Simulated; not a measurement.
# Cs2Au2Cl6, a composed functional: a self-consistent calculation at fixed positions

Program: an electronic-structure code (development build), plane waves with its own PAW datasets. The cell is strained, with displaced atoms. It was generated, and needn't be a real material.

## Input

Lengths are in Å, energies in eV and positions fractional. Keys for the starting density, mixing and convergence are left out.

```yaml
crystal:
  lattice:
    - [-0.018136, 5.271552, 5.251788]
    - [5.25072, 0.000487, 5.233166]
    - [5.275255, 5.277465, -0.024049]
  atoms:
    - { symbol: Cs, position: [0.188796, 0.245571, 0.268688] }
    - { symbol: Cs, position: [0.770173, 0.759033, 0.719802] }
    - { symbol: Au, position: [0.476876, 0.573434, 0.485589] }
    - { symbol: Au, position: [0.032431, 0.944698, 0.017956] }
    - { symbol: Cl, position: [0.803232, 0.261394, 0.183818] }
    - { symbol: Cl, position: [0.278533, 0.738629, 0.251123] }
    - { symbol: Cl, position: [0.270736, 0.751115, 0.734778] }
    - { symbol: Cl, position: [0.792286, 0.20623, 0.757314] }
    - { symbol: Cl, position: [0.213904, 0.265526, 0.762396] }
    - { symbol: Cl, position: [0.757228, 0.779199, 0.227737] }
kpoints:
  mp_grid: { grid: [3, 3, 3], shift: [0.5, 0.5, 0.0] }
magnetization:
  spin_polarized: false
scf:
  occupations: { method: fermi_dirac, width: 0.0129 }
  lower_state_search: "off"
hamiltonian:
  pseudopotentials: { kind: paw }
  xc: { exchange: r2scan, correlation: pbe }
basis:
  ecutwfc: 500
```

## Result

- Free energy: -44206.3474 eV per cell, -4420.6347 eV per atom (its zero depends on the PAW datasets)
- Energy extrapolated to zero smearing: -44206.3451 eV per cell
- Valence electrons: 98
- k-points at the start of the run: 14
- Spin: not polarised

Electrons near each atom are the smooth valence density's integral over a sphere (radii in Å: Cs 1.40, Au 1.40, Cl 1.28). The spheres may overlap, only waves up to 11 Å⁻¹ are summed, and the values aren't ionic charges.

| Atom | Electrons |
|---|---|
| Cs 1 | 6.70 |
| Cs 2 | 6.69 |
| Au 3 | 17.77 |
| Au 4 | 17.68 |
| Cl 5 | 6.20 |
| Cl 6 | 6.32 |
| Cl 7 | 6.35 |
| Cl 8 | 6.19 |
| Cl 9 | 6.17 |
| Cl 10 | 6.29 |

Long-wave Fourier components of the smooth valence density, as the integral over the cell of the density times exp(-iG·r), in electrons:

| h k l | d, Å | Re | Im |
|---|---|---|---|
| 0 0 1 | 6.103 | 1.32 | -2.85 |
| 1 0 0 | 6.094 | 6.47 | -5.48 |
| 1 1 1 | 6.066 | -0.81 | 3.88 |
| 0 1 0 | 6.065 | 2.61 | 12.9 |
| 1 0 1 | 5.274 | 30.3 | 1.25 |
| 0 1 1 | 5.272 | 29.7 | -4.34 |
| 1 1 0 | 5.254 | 30.3 | -6.98 |
| 1 0 -1 | 3.737 | 27.3 | 2.10 |
| 1 1 2 | 3.731 | 26.8 | -2.47 |
| 1 -1 0 | 3.726 | 22.6 | 9.09 |
| 0 1 -1 | 3.724 | 22.9 | -4.36 |
| 2 1 1 | 3.720 | 25.7 | -1.43 |
| 1 2 1 | 3.707 | 22.3 | 0.31 |
| 0 1 2 | 3.187 | 0.95 | 3.89 |

This state isn't known to be the ground state.
